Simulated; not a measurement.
# Cs2MoCl6, r2SCAN +U: a self-consistent calculation at fixed positions

Program: an electronic-structure code (development build), plane waves with its own PAW datasets. The cell is strained, with displaced atoms. It was generated, and needn't be a real material.

## Input

Lengths are in Å, energies in eV and positions fractional. Keys for the starting density, mixing and convergence are left out.

```yaml
crystal:
  lattice:
    - [-0.022041, 5.161557, 5.185086]
    - [5.110226, -0.002252, 5.165297]
    - [5.080718, 5.112261, 0.027256]
  atoms:
    - { symbol: Cs, position: [0.231966, 0.259088, 0.274121] }
    - { symbol: Cs, position: [0.754153, 0.765571, 0.769228] }
    - { symbol: Mo, position: [0.003743, 0.987729, 0.989625] }
    - { symbol: Cl, position: [0.231812, 0.757662, 0.241125] }
    - { symbol: Cl, position: [0.206557, 0.783365, 0.784616] }
    - { symbol: Cl, position: [0.750128, 0.227764, 0.788652] }
    - { symbol: Cl, position: [0.746231, 0.22339, 0.233836] }
    - { symbol: Cl, position: [0.221729, 0.225003, 0.766031] }
    - { symbol: Cl, position: [0.75627, 0.755049, 0.223052] }
kpoints:
  mp_grid: { grid: [3, 3, 3], shift: [0.0, 0.0, 0.0] }
magnetization:
  spin_polarized: true
  magnetic_field: 171.14
scf:
  occupations: { method: fermi_dirac }
hamiltonian:
  pseudopotentials: { kind: paw }
  xc: r2scan
  hubbard:
    projectors: all-electron-ortho-atomic
    sites: [{ species: Mo, l: d, u_eff: 3.74 }]
basis:
  ecutwfc: 500
```

## Result

- Free energy: -22852.4718 eV per cell, -2539.1635 eV per atom (its zero depends on the PAW datasets)
- Energy extrapolated to zero smearing: -22852.4716 eV per cell
- Valence electrons: 74
- k-points at the start of the run: 14
- Spin: collinear
- Total spin moment of the cell: about 2.0 μB

Electrons near each atom are the smooth valence density's integral over a sphere (radii in Å: Cs 1.40, Mo 1.40, Cl 1.28). The spheres may overlap, only waves up to 11 Å⁻¹ are summed, and the values aren't ionic charges. The spin moments are the program's own, from other spheres that don't overlap.

| Atom | Electrons | Spin moment, μB |
|---|---|---|
| Cs 1 | 6.69 | 0.00 |
| Cs 2 | 6.69 | 0.00 |
| Mo 3 | 12.71 | 1.19 |
| Cl 4 | 6.24 | -0.01 |
| Cl 5 | 6.46 | 0.01 |
| Cl 6 | 6.29 | -0.01 |
| Cl 7 | 6.26 | -0.01 |
| Cl 8 | 6.30 | 0.03 |
| Cl 9 | 6.26 | 0.01 |

Eigenvalues of the Hubbard occupation matrices (spin up; spin down):

- Mo 3 4d: 0.29 0.42 0.47 0.98 0.99; 0.14 0.17 0.21 0.38 0.41

Long-wave Fourier components of the smooth valence density, as the integral over the cell of the density times exp(-iG·r), in electrons:

| h k l | d, Å | Re | Im |
|---|---|---|---|
| 1 0 0 | 5.965 | 15.9 | 0.27 |
| 0 1 0 | 5.934 | 16.2 | 0.87 |
| 1 1 1 | 5.930 | 15.2 | 1.74 |
| 0 0 1 | 5.889 | 16.5 | 0.38 |
| 1 1 0 | 5.161 | 10.2 | 2.09 |
| 1 0 1 | 5.138 | 10.5 | 4.13 |
| 0 1 1 | 5.106 | 11.2 | 5.44 |
| 2 1 1 | 3.658 | 8.38 | -0.91 |
| 1 -1 0 | 3.640 | 8.87 | -1.38 |
| 1 2 1 | 3.633 | 8.89 | -2.16 |
| 1 0 -1 | 3.627 | 8.74 | -0.08 |
| 0 1 -1 | 3.625 | 8.73 | -0.54 |
| 1 1 2 | 3.604 | 8.48 | 1.57 |
| 2 1 0 | 3.118 | 5.10 | -0.07 |

This state isn't known to be the ground state.
